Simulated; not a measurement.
# Ag16Se8, PBE: a self-consistent calculation at fixed positions

Program: an electronic-structure code (development build), plane waves with its own PAW datasets. The cell is strained, with displaced atoms. It was generated, and needn't be a real material.

## Input

Lengths are in Å, energies in eV and positions fractional. Keys for the starting density, mixing and convergence are left out.

```yaml
crystal:
  lattice:
    - [7.17844, -0.035735, 0.083694]
    - [0.011614, 7.7735, 4.560204]
    - [0.102807, 0.193992, 8.768712]
  atoms:
    - { symbol: Ag, position: [0.432953, 0.991075, 0.017286] }
    - { symbol: Ag, position: [0.417113, 0.980367, 0.509421] }
    - { symbol: Ag, position: [0.623467, 0.979951, 0.274365] }
    - { symbol: Ag, position: [0.56694, 0.985236, 0.778121] }
    - { symbol: Ag, position: [0.33604, 0.489748, 0.242299] }
    - { symbol: Ag, position: [0.419587, 0.488169, 0.758254] }
    - { symbol: Ag, position: [0.61155, 0.534331, 0.957833] }
    - { symbol: Ag, position: [0.602395, 0.519254, 0.451584] }
    - { symbol: Ag, position: [0.15698, 0.231933, 0.405687] }
    - { symbol: Ag, position: [0.112032, 0.257249, 0.882313] }
    - { symbol: Ag, position: [0.897225, 0.770668, 0.37535] }
    - { symbol: Ag, position: [0.873596, 0.763008, 0.872301] }
    - { symbol: Ag, position: [0.132425, 0.777122, 0.107074] }
    - { symbol: Ag, position: [0.153807, 0.78502, 0.630375] }
    - { symbol: Ag, position: [0.887711, 0.24346, 0.101157] }
    - { symbol: Ag, position: [0.845949, 0.200859, 0.636639] }
    - { symbol: Se, position: [0.251901, 0.316764, 0.125669] }
    - { symbol: Se, position: [0.31619, 0.312998, 0.594609] }
    - { symbol: Se, position: [0.711821, 0.725488, 0.142754] }
    - { symbol: Se, position: [0.684359, 0.713247, 0.685037] }
    - { symbol: Se, position: [0.272919, 0.76247, 0.347736] }
    - { symbol: Se, position: [0.285875, 0.713594, 0.914528] }
    - { symbol: Se, position: [0.715047, 0.27347, 0.347003] }
    - { symbol: Se, position: [0.726411, 0.299985, 0.836381] }
kpoints:
  mp_grid: { grid: [3, 3, 3], shift: [0.0, 0.0, 0.0] }
magnetization:
  spin_polarized: false
scf:
  occupations: { method: cold, width: 0.0972 }
  lower_state_search: "off"
hamiltonian:
  pseudopotentials: { kind: paw }
  xc: pbe
basis:
  ecutwfc: 420
```

## Result

- Free energy: -165190.7116 eV per cell, -6882.9463 eV per atom (its zero depends on the PAW datasets)
- Energy extrapolated to zero smearing: -165190.7141 eV per cell
- Valence electrons: 432
- k-points at the start of the run: 14
- Spin: not polarised

Electrons near each atom are the smooth valence density's integral over a sphere (radii in Å: Ag 1.40, Se 1.40). The spheres may overlap, only waves up to 11 Å⁻¹ are summed, and the values aren't ionic charges.

| Atom | Electrons |
|---|---|
| Ag 1 | 18.20 |
| Ag 2 | 18.21 |
| Ag 3 | 18.13 |
| Ag 4 | 18.24 |
| Ag 5 | 18.47 |
| Ag 6 | 18.21 |
| Ag 7 | 18.53 |
| Ag 8 | 18.15 |
| Ag 9 | 18.46 |
| Ag 10 | 18.13 |
| Ag 11 | 18.08 |
| Ag 12 | 18.29 |
| Ag 13 | 18.42 |
| Ag 14 | 18.20 |
| Ag 15 | 18.26 |
| Ag 16 | 18.16 |
| Se 17 | 15.36 |
| Se 18 | 15.11 |
| Se 19 | 15.10 |
| Se 20 | 15.52 |
| Se 21 | 15.12 |
| Se 22 | 15.28 |
| Se 23 | 14.99 |
| Se 24 | 15.11 |

Long-wave Fourier components of the smooth valence density, as the integral over the cell of the density times exp(-iG·r), in electrons:

| h k l | d, Å | Re | Im |
|---|---|---|---|
| 0 1 1 | 7.760 | -7.95 | 7.63 |
| 0 1 0 | 7.670 | -8.34 | 12.8 |
| 0 0 1 | 7.463 | 9.73 | 1.20 |
| 1 0 0 | 7.177 | -43.6 | -3.01 |
| 1 1 1 | 5.310 | 8.54 | 0.24 |
| 1 -1 0 | 5.269 | 7.70 | 17.1 |
| 1 0 1 | 5.240 | -5.47 | -6.05 |
| 1 -1 -1 | 5.229 | -11.9 | 10.8 |
| 1 1 0 | 5.212 | 8.79 | -2.74 |
| 1 0 -1 | 5.108 | 21.9 | 14.9 |
| 0 2 1 | 4.506 | 2.83 | -2.35 |
| 0 1 2 | 4.380 | 2.65 | -17.2 |
| 0 1 -1 | 4.332 | -13.3 | 11.7 |
| 0 2 2 | 3.880 | 3.00 | -2.61 |

This state isn't known to be the ground state.
